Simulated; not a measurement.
# YbSb, PBE: a self-consistent calculation at fixed positions

Program: an electronic-structure code (development build), plane waves with its own PAW datasets. The cell is a known structure type with other elements put in, at an estimated volume. It was generated, and needn't be a real material.

## Input

Lengths are in Å, energies in eV and positions fractional. Keys for the starting density, mixing and convergence are left out.

```yaml
crystal:
  lattice:
    - [0.0, 3.015735, 3.015735]
    - [3.015735, 0.0, 3.015735]
    - [3.015735, 3.015735, 0.0]
  atoms:
    - { symbol: Yb, position: [0.0, 0.0, 0.0] }
    - { symbol: Sb, position: [0.5, 0.5, 0.5] }
kpoints:
  mp_grid: { grid: [5, 5, 5], shift: [0.0, 0.0, 0.0] }
magnetization:
  spin_polarized: false
scf:
  occupations: { method: fermi_dirac }
  lower_state_search: "off"
hamiltonian:
  pseudopotentials: { kind: paw }
  xc: pbe
basis:
  ecutwfc: 420
```

## Result

- Free energy: -20281.1671 eV per cell, -10140.5835 eV per atom (its zero depends on the PAW datasets)
- Energy extrapolated to zero smearing: -20281.1050 eV per cell
- Valence electrons: 39
- k-points at the start of the run: 10
- Spin: not polarised

Electrons near each atom are the smooth valence density's integral over a sphere (radii in Å: Yb 1.40, Sb 1.40). The spheres may overlap, only waves up to 11 Å⁻¹ are summed, and the values aren't ionic charges.

| Atom | Electrons |
|---|---|
| Yb 1 | 22.07 |
| Sb 2 | 13.32 |

Long-wave Fourier components of the smooth valence density, as its integral over the cell times exp(-iG·r), in electrons:

| h k l | d, Å | Re | Im |
|---|---|---|---|
| 0 1 0 | 3.482 | 7.75 | 0.00 |
| 1 0 0 | 3.482 | 7.75 | 0.00 |
| 0 0 1 | 3.482 | 7.75 | 0.00 |
| 1 1 1 | 3.482 | 7.75 | 0.00 |
| 0 1 1 | 3.016 | 25.4 | 0.00 |
| 1 0 1 | 3.016 | 25.4 | 0.00 |
| 1 1 0 | 3.016 | 25.4 | 0.00 |
| 1 -1 0 | 2.132 | 19.0 | 0.00 |
| 0 1 -1 | 2.132 | 19.0 | 0.00 |
| 1 0 -1 | 2.132 | 19.0 | 0.00 |
| 1 1 2 | 2.132 | 19.0 | 0.00 |
| 1 2 1 | 2.132 | 19.0 | 0.00 |
| 2 1 1 | 2.132 | 19.0 | 0.00 |
| 1 -1 1 | 1.819 | 5.53 | 0.00 |

This state isn't known to be the ground state.
